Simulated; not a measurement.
# Ni2Cl4, LDA +U: a self-consistent calculation at fixed positions

Program: an electronic-structure code (development build), plane waves with its own PAW datasets. The cell is a known structure type with other elements put in, at an estimated volume. It was generated, and needn't be a real material.

## Input

Lengths are in Å, energies in eV and positions fractional. Keys for the starting density, mixing and convergence are left out.

```yaml
crystal:
  lattice:
    - [3.66745422, 0.0, 0.0]
    - [0.0, 3.66745422, 0.0]
    - [0.0, 0.0, 10.57614609]
  atoms:
    - { symbol: Ni, position: [0.0, 0.0, 0.0], spin: 2.0 }
    - { symbol: Ni, position: [0.5, 0.5, 0.5], spin: -2.0 }
    - { symbol: Cl, position: [0.0, 0.5, 0.125] }
    - { symbol: Cl, position: [0.0, 0.5, 0.625] }
    - { symbol: Cl, position: [0.5, 0.0, 0.375] }
    - { symbol: Cl, position: [0.5, 0.0, 0.875] }
kpoints:
  mp_grid: { grid: [5, 5, 2], shift: [0.5, 0.5, 0.0] }
magnetization:
  spin_polarized: true
scf:
  occupations: { method: fermi_dirac, width: 0.0206 }
hamiltonian:
  pseudopotentials: { kind: paw }
  xc: lda
  hubbard:
    projectors: all-electron-ortho-atomic
    sites:
      - { species: Ni, l: d, u_eff: 4.42 }
      - { species: Cl, l: p, u_eff: 0.0 }
    v: [{ species: [Ni, Cl], l: [d, p], v: 1.15, r_cut: 2.713 }]
basis:
  ecutwfc: 420
```

## Result

- Free energy: -15722.8607 eV per cell, -2620.4768 eV per atom (its zero depends on the PAW datasets)
- Energy extrapolated to zero smearing: -15722.8607 eV per cell
- Valence electrons: 64
- k-points at the start of the run: 26 (the crystal's symmetry wasn't imposed)
- Spin: collinear
- Total spin moment of the cell: about 0.0 μB

Electrons near each atom are the smooth valence density's integral over a sphere (radii in Å: Ni 1.38, Cl 1.28). The spheres may overlap, only waves up to 11 Å⁻¹ are summed, and the values aren't ionic charges. The spin moments are the program's own, from other spheres that don't overlap.

| Atom | Electrons | Spin moment, μB |
|---|---|---|
| Ni 1 | 17.48 | 1.52 |
| Ni 2 | 17.48 | -1.52 |
| Cl 3 | 6.21 | 0.13 |
| Cl 4 | 6.21 | -0.13 |
| Cl 5 | 6.20 | -0.14 |
| Cl 6 | 6.20 | 0.14 |

Long-wave Fourier components of the smooth valence density, as the integral over the cell of the density times exp(-iG·r), in electrons:

| h k l | d, Å | Re | Im |
|---|---|---|---|
| 0 0 2 | 5.288 | 32.1 | 0.02 |
| 0 1 0 | 3.667 | -0.03 | -0.04 |
| 1 0 0 | 3.667 | 0.03 | -0.04 |
| 0 1 1 | 3.465 | 28.4 | -0.04 |
| 0 1 -1 | 3.465 | 28.4 | -0.01 |
| 1 0 1 | 3.465 | 28.4 | 0.01 |
| 1 0 -1 | 3.465 | 28.4 | 0.04 |
| 0 1 2 | 3.014 | 0.00 | 14.0 |
| 0 1 -2 | 3.014 | -0.05 | -14.0 |
| 1 0 2 | 3.014 | 0.05 | -14.0 |
| 1 0 -2 | 3.014 | 0.00 | 14.0 |
| 0 0 4 | 2.644 | 14.0 | 0.05 |
| 1 1 0 | 2.593 | 14.2 | 0.00 |
| 1 -1 0 | 2.593 | 14.1 | 0.08 |

This state isn't known to be the ground state.
